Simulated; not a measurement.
# Au2Cs2Cl6, PBE: a self-consistent calculation at fixed positions

Program: an electronic-structure code (development build), plane waves with its own PAW datasets. The cell matches entry 1510382 of the Crystallography Open Database, at 0.998 times its volume per atom.

## Input

Lengths are in Å, energies in eV and positions fractional. Keys for the starting density, mixing and convergence are left out.

```yaml
crystal:
  lattice:
    - [0.0, 6.930343, 0.0]
    - [6.930343, 0.0, 0.0]
    - [3.465172, 3.465172, -5.039809]
  atoms:
    - { symbol: Au, position: [0.5, 0.5, 0.0] }
    - { symbol: Au, position: [0.0, 0.0, 0.0] }
    - { symbol: Cs, position: [0.75, 0.25, 0.5] }
    - { symbol: Cs, position: [0.25, 0.75, 0.5] }
    - { symbol: Cl, position: [0.2351, 0.2351, 0.0] }
    - { symbol: Cl, position: [0.2351, 0.7649, 0.0] }
    - { symbol: Cl, position: [0.7649, 0.7649, 0.0] }
    - { symbol: Cl, position: [0.7649, 0.2351, 0.0] }
    - { symbol: Cl, position: [0.7282, 0.7282, 0.5436] }
    - { symbol: Cl, position: [0.2718, 0.2718, 0.4564] }
kpoints:
  mp_grid: { grid: [3, 3, 4], shift: [0.5, 0.5, 0.0] }
magnetization:
  spin_polarized: false
scf:
  occupations: { method: fermi_dirac }
  lower_state_search: "off"
hamiltonian:
  pseudopotentials: { kind: paw }
  xc: pbe
basis:
  ecutwfc: 420
```

## Result

- Free energy: -44126.2514 eV per cell, -4412.6251 eV per atom (its zero depends on the PAW datasets)
- Energy extrapolated to zero smearing: -44126.2451 eV per cell
- Valence electrons: 98
- k-points at the start of the run: 14
- Spin: not polarised

Electrons near each atom are the smooth valence density's integral over a sphere (radii in Å: Au 1.40, Cs 1.40, Cl 1.28). The spheres may overlap, only waves up to 11 Å⁻¹ are summed, and the values aren't ionic charges.

| Atom | Electrons |
|---|---|
| Au 1 | 17.97 |
| Au 2 | 18.12 |
| Cs 3 | 6.72 |
| Cs 4 | 6.72 |
| Cl 5 | 6.33 |
| Cl 6 | 6.33 |
| Cl 7 | 6.33 |
| Cl 8 | 6.33 |
| Cl 9 | 6.32 |
| Cl 10 | 6.32 |

Long-wave Fourier components of the smooth valence density, as its integral over the cell times exp(-iG·r), in electrons:

| h k l | d, Å | Re | Im |
|---|---|---|---|
| 0 1 1 | 5.711 | 0.55 | 0.00 |
| 1 0 0 | 5.711 | 0.55 | 0.00 |
| 0 1 0 | 5.711 | 0.55 | 0.00 |
| 1 0 1 | 5.711 | 0.55 | 0.00 |
| 0 0 1 | 5.040 | 31.0 | 0.00 |
| 1 1 1 | 4.901 | 30.6 | 0.00 |
| 1 -1 0 | 4.901 | 30.6 | 0.00 |
| 1 1 2 | 3.513 | 26.0 | 0.00 |
| 1 -1 -1 | 3.513 | 26.0 | 0.00 |
| 1 1 0 | 3.513 | 26.0 | 0.00 |
| 1 -1 1 | 3.513 | 26.0 | 0.00 |
| 0 2 1 | 3.465 | 25.6 | 0.00 |
| 2 0 1 | 3.465 | 25.6 | 0.00 |
| 0 1 2 | 3.023 | 4.10 | 0.00 |

This state isn't known to be the ground state.
